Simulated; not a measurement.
# Tm2P2, r2SCAN: a self-consistent calculation at fixed positions

Program: an electronic-structure code (development build), plane waves with its own PAW datasets. The cell is a known structure type with other elements put in, then strained and with its atoms displaced. It was generated, and needn't be a real material.

## Input

Lengths are in Å, energies in eV and positions fractional. Keys for the starting density, mixing and convergence are left out.

```yaml
crystal:
  lattice:
    - [-2.059251, 3.427086, 2.976529]
    - [4.019228, 0.00952, -0.077858]
    - [2.075809, 3.595196, -3.161929]
  atoms:
    - { symbol: Tm, position: [0.243613, 0.989198, 0.256637] }
    - { symbol: Tm, position: [0.732106, 0.976895, 0.763092] }
    - { symbol: P, position: [0.34109, 0.33617, 0.652015] }
    - { symbol: P, position: [0.650685, 0.629417, 0.405093] }
kpoints:
  mp_grid: { grid: [4, 6, 4], shift: [0.5, 0.0, 0.5] }
magnetization:
  spin_polarized: false
scf:
  occupations: { method: fermi_dirac, width: 0.051 }
  lower_state_search: standard
hamiltonian:
  pseudopotentials: { kind: paw }
  xc: r2scan
basis:
  ecutwfc: 500
```

## Result

- Free energy: -27363.2887 eV per cell, -6840.8222 eV per atom (its zero depends on the PAW datasets)
- Energy extrapolated to zero smearing: -27363.1845 eV per cell
- Valence electrons: 56
- k-points at the start of the run: 48
- Spin: not polarised

Electrons near each atom are the smooth valence density's integral over a sphere (radii in Å: Tm 1.40, P 1.39). The spheres may overlap, only waves up to 11 Å⁻¹ are summed, and the values aren't ionic charges.

| Atom | Electrons |
|---|---|
| Tm 1 | 20.99 |
| Tm 2 | 21.04 |
| P 3 | 5.58 |
| P 4 | 5.63 |

Long-wave Fourier components of the smooth valence density, as the integral over the cell of the density times exp(-iG·r), in electrons:

| h k l | d, Å | Re | Im |
|---|---|---|---|
| 0 0 1 | 4.705 | -4.07 | 0.84 |
| 1 0 0 | 4.468 | -5.01 | -0.19 |
| 1 0 1 | 3.507 | -29.6 | -1.26 |
| 0 1 1 | 3.491 | 4.13 | -0.38 |
| 1 -1 0 | 3.481 | 4.86 | -0.40 |
| 1 -1 -1 | 3.407 | 30.6 | 0.76 |
| 0 1 0 | 3.289 | 30.3 | 3.24 |
| 1 0 -1 | 3.026 | 30.5 | 4.17 |
| 0 1 2 | 2.484 | -29.8 | 0.94 |
| 1 -1 1 | 2.431 | -29.0 | 2.95 |
| 2 -1 0 | 2.405 | -28.4 | -1.20 |
| 1 1 1 | 2.369 | -27.7 | -3.22 |
| 1 -1 -2 | 2.357 | 1.05 | 0.10 |
| 0 0 2 | 2.353 | -26.6 | 3.29 |

This state isn't known to be the ground state. Spin polarisation was switched off, and a magnetic state may lie much lower.
